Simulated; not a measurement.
# S4Al2Cu2, r2SCAN +U: a self-consistent calculation at fixed positions

Program: an electronic-structure code (development build), plane waves with its own PAW datasets. The cell matches entry 1542201 of the Crystallography Open Database, at 0.968 times its volume per atom.

## Input

Lengths are in Å, energies in eV and positions fractional. Keys for the starting density, mixing and convergence are left out.

```yaml
crystal:
  lattice:
    - [-2.62693443, 2.62693443, 5.15298508]
    - [2.62693443, -2.62693443, 5.15298508]
    - [2.62693443, 2.62693443, -5.15298508]
  atoms:
    - { symbol: S, position: [0.375, 0.395, 0.52] }
    - { symbol: S, position: [0.605, 0.125, 0.98] }
    - { symbol: S, position: [0.875, 0.855, 0.48] }
    - { symbol: S, position: [0.145, 0.625, 0.02] }
    - { symbol: Al, position: [0.5, 0.5, 0.0] }
    - { symbol: Al, position: [0.25, 0.75, 0.5] }
    - { symbol: Cu, position: [0.0, 0.0, 0.0] }
    - { symbol: Cu, position: [0.75, 0.25, 0.5] }
kpoints:
  mp_grid: { grid: [4, 4, 5], shift: [0.5, 0.5, 0.0] }
magnetization:
  spin_polarized: false
scf:
  occupations: { method: fermi_dirac }
hamiltonian:
  pseudopotentials: { kind: paw }
  xc: r2scan
  hubbard:
    projectors: all-electron-ortho-atomic
    sites: [{ species: Cu, l: d, u_eff: 3.79 }]
basis:
  ecutwfc: 500
```

## Result

- Free energy: -17973.6135 eV per cell, -2246.7017 eV per atom (its zero depends on the PAW datasets)
- Energy extrapolated to zero smearing: -17973.6135 eV per cell
- Valence electrons: 68
- k-points at the start of the run: 26
- Spin: not polarised

Electrons near each atom are the smooth valence density's integral over a sphere (radii in Å: S 1.32, Al 1.40, Cu 1.40). The spheres may overlap, only waves up to 11 Å⁻¹ are summed, and the values aren't ionic charges.

| Atom | Electrons |
|---|---|
| S 1 | 5.65 |
| S 2 | 5.65 |
| S 3 | 5.65 |
| S 4 | 5.65 |
| Al 5 | 2.76 |
| Al 6 | 2.76 |
| Cu 7 | 18.73 |
| Cu 8 | 18.73 |

Eigenvalues of the Hubbard occupation matrices (for one spin):

- Cu 7 3d: 0.98 0.98 0.98 0.99 0.99
- Cu 8 3d: 0.98 0.98 0.98 0.99 0.99

Long-wave Fourier components of the smooth valence density, as its integral over the cell times exp(-iG·r), in electrons:

| h k l | d, Å | Re | Im |
|---|---|---|---|
| 0 1 0 | 4.681 | 14.7 | -14.7 |
| 0 1 -1 | 4.681 | 14.7 | 14.7 |
| 1 0 0 | 4.681 | 14.7 | 14.7 |
| 1 0 -1 | 4.681 | 14.7 | -14.7 |
| 2 0 -1 | 3.014 | 30.2 | -10.7 |
| 0 2 -1 | 3.014 | 30.2 | -10.7 |
| 1 1 0 | 3.014 | 30.2 | 10.7 |
| 1 1 -2 | 3.014 | 30.2 | 10.7 |
| 1 2 -2 | 2.875 | 14.5 | -14.5 |
| 1 2 -1 | 2.875 | 14.5 | 14.5 |
| 2 1 -2 | 2.875 | 14.5 | 14.5 |
| 2 1 -1 | 2.875 | 14.5 | -14.5 |
| 1 -1 1 | 2.627 | 19.9 | 0.00 |
| 1 -1 -1 | 2.627 | 19.9 | 0.00 |

This state isn't known to be the ground state.
